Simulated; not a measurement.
# Ru4S8, a composed functional: a self-consistent calculation at fixed positions

Program: an electronic-structure code (development build), plane waves with its own PAW datasets. The cell matches entry 9016356 of the Crystallography Open Database, at 1.001 times its volume per atom.

## Input

Lengths are in Å, energies in eV and positions fractional. Keys for the starting density, mixing and convergence are left out.

```yaml
crystal:
  lattice:
    - [5.61219967, 0.0, 0.0]
    - [0.0, 5.61219967, 0.0]
    - [0.0, 0.0, 5.61219967]
  atoms:
    - { symbol: Ru, position: [0.0, 0.0, 0.0] }
    - { symbol: Ru, position: [0.5, 0.0, 0.5] }
    - { symbol: Ru, position: [0.5, 0.5, 0.0] }
    - { symbol: Ru, position: [0.0, 0.5, 0.5] }
    - { symbol: S, position: [0.38831, 0.38831, 0.38831] }
    - { symbol: S, position: [0.11169, 0.61169, 0.88831] }
    - { symbol: S, position: [0.88831, 0.11169, 0.61169] }
    - { symbol: S, position: [0.61169, 0.88831, 0.11169] }
    - { symbol: S, position: [0.61169, 0.61169, 0.61169] }
    - { symbol: S, position: [0.88831, 0.38831, 0.11169] }
    - { symbol: S, position: [0.11169, 0.88831, 0.38831] }
    - { symbol: S, position: [0.38831, 0.11169, 0.88831] }
kpoints:
  mp_grid: { grid: [3, 3, 3], shift: [0.0, 0.0, 0.0] }
magnetization:
  spin_polarized: false
scf:
  occupations: { method: tetrahedron }
  lower_state_search: "off"
hamiltonian:
  pseudopotentials: { kind: paw }
  xc: { exchange: rpw86, correlation: vwn5 }
basis:
  ecutwfc: 420
```

## Result

- Free energy: -31352.1651 eV per cell, -2612.6804 eV per atom (its zero depends on the PAW datasets)
- Valence electrons: 112
- k-points at the start of the run: 4
- Spin: not polarised

Electrons near each atom are the smooth valence density's integral over a sphere (radii in Å: Ru 1.40, S 1.32). The spheres may overlap, only waves up to 11 Å⁻¹ are summed, and the values aren't ionic charges.

| Atom | Electrons |
|---|---|
| Ru 1 | 15.59 |
| Ru 2 | 15.59 |
| Ru 3 | 15.59 |
| Ru 4 | 15.59 |
| S 5 | 5.73 |
| S 6 | 5.73 |
| S 7 | 5.73 |
| S 8 | 5.73 |
| S 9 | 5.73 |
| S 10 | 5.73 |
| S 11 | 5.73 |
| S 12 | 5.73 |

Long-wave Fourier components of the smooth valence density, as its integral over the cell times exp(-iG·r), in electrons:

| h k l | d, Å | Re | Im |
|---|---|---|---|
| 1 1 1 | 3.240 | 31.1 | 0.00 |
| 1 1 -1 | 3.240 | 31.1 | 0.00 |
| 1 -1 1 | 3.240 | 31.1 | 0.00 |
| 1 -1 -1 | 3.240 | 31.1 | 0.00 |
| 0 0 2 | 2.806 | 39.6 | 0.00 |
| 0 2 0 | 2.806 | 39.6 | 0.00 |
| 2 0 0 | 2.806 | 39.6 | 0.00 |
| 0 2 1 | 2.510 | 9.30 | 0.00 |
| 0 2 -1 | 2.510 | -9.30 | 0.00 |
| 1 0 2 | 2.510 | 9.30 | 0.00 |
| 1 0 -2 | 2.510 | -9.30 | 0.00 |
| 2 1 0 | 2.510 | 9.30 | 0.00 |
| 2 -1 0 | 2.510 | -9.30 | 0.00 |
| 1 1 2 | 2.291 | -5.70 | 0.00 |

This state isn't known to be the ground state.
